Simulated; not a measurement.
# Rb7O2Au5, PBE: a self-consistent calculation at fixed positions

Program: an electronic-structure code (development build), plane waves with its own PAW datasets. The cell is a slab in vacuum. It was generated, and needn't be a real material.

## Input

Lengths are in Å, energies in eV and positions fractional. Keys for the starting density, mixing and convergence are left out.

```yaml
crystal:
  lattice:
    - [5.705124, 0.0, 0.0]
    - [0.07441, -9.310643, 0.0]
    - [0.0, 0.0, 18.262934]
  atoms:
    - { symbol: Rb, position: [0.406969, 0.928266, 0.413741] }
    - { symbol: O, position: [0.444516, 0.616676, 0.401599] }
    - { symbol: O, position: [0.39435, 0.193, 0.405317] }
    - { symbol: Au, position: [0.441883, 0.434727, 0.395871] }
    - { symbol: Au, position: [0.934833, 0.421405, 0.220762] }
    - { symbol: Au, position: [0.41909, 0.931383, 0.111406] }
    - { symbol: Rb, position: [0.89098, 0.228006, 0.391347] }
    - { symbol: Rb, position: [0.939528, 0.650465, 0.395843] }
    - { symbol: Rb, position: [0.412701, 0.657823, 0.240256] }
    - { symbol: Rb, position: [0.403151, 0.190733, 0.248392] }
    - { symbol: Rb, position: [0.9547, 0.687776, 0.082709] }
    - { symbol: Rb, position: [0.911721, 0.149153, 0.093794] }
    - { symbol: Au, position: [0.419073, 0.44156, 0.073111] }
    - { symbol: Au, position: [0.923374, 0.927131, 0.248128] }
kpoints:
  mp_grid: { grid: [3, 2, 1], shift: [0.0, 0.5, 0.0] }
magnetization:
  spin_polarized: false
scf:
  occupations: { method: fermi_dirac }
  lower_state_search: "off"
hamiltonian:
  pseudopotentials: { kind: paw }
  xc: pbe
basis:
  ecutwfc: 420
```

## Result

- Free energy: -89753.1698 eV per cell, -6410.9407 eV per atom (its zero depends on the PAW datasets)
- Energy extrapolated to zero smearing: -89753.1467 eV per cell
- Valence electrons: 170
- k-points at the start of the run: 3
- Spin: not polarised

Electrons near each atom are the smooth valence density's integral over a sphere (radii in Å: Rb 1.40, O 0.95, Au 1.40). The spheres may overlap, only waves up to 11 Å⁻¹ are summed, and the values aren't ionic charges.

| Atom | Electrons |
|---|---|
| Rb 1 | 7.50 |
| O 2 | 5.83 |
| O 3 | 5.51 |
| Au 4 | 18.48 |
| Au 5 | 17.76 |
| Au 6 | 17.76 |
| Rb 7 | 7.48 |
| Rb 8 | 7.47 |
| Rb 9 | 7.46 |
| Rb 10 | 7.47 |
| Rb 11 | 7.44 |
| Rb 12 | 7.45 |
| Au 13 | 17.73 |
| Au 14 | 17.74 |

Long-wave Fourier components of the smooth valence density, as its integral over the cell times exp(-iG·r), in electrons:

| h k l | d, Å | Re | Im |
|---|---|---|---|
| 0 0 1 | 18.263 | 4.39 | -118 |
| 0 1 0 | 9.311 | -15.4 | -6.36 |
| 0 0 2 | 9.132 | -13.5 | -3.22 |
| 0 1 1 | 8.295 | 3.77 | 11.6 |
| 0 1 -1 | 8.295 | 11.0 | -1.39 |
| 0 1 2 | 6.519 | -2.44 | -15.0 |
| 0 1 -2 | 6.519 | -16.5 | 11.6 |
| 0 0 3 | 6.088 | -1.82 | -46.8 |
| 1 0 0 | 5.705 | -18.1 | -12.5 |
| 1 0 1 | 5.445 | 1.54 | 1.31 |
| 1 0 -1 | 5.445 | 8.64 | -2.52 |
| 0 1 3 | 5.095 | -14.9 | 10.6 |
| 0 1 -3 | 5.095 | -6.20 | -18.1 |
| 1 1 0 | 4.882 | 10.3 | 8.44 |

This state isn't known to be the ground state.
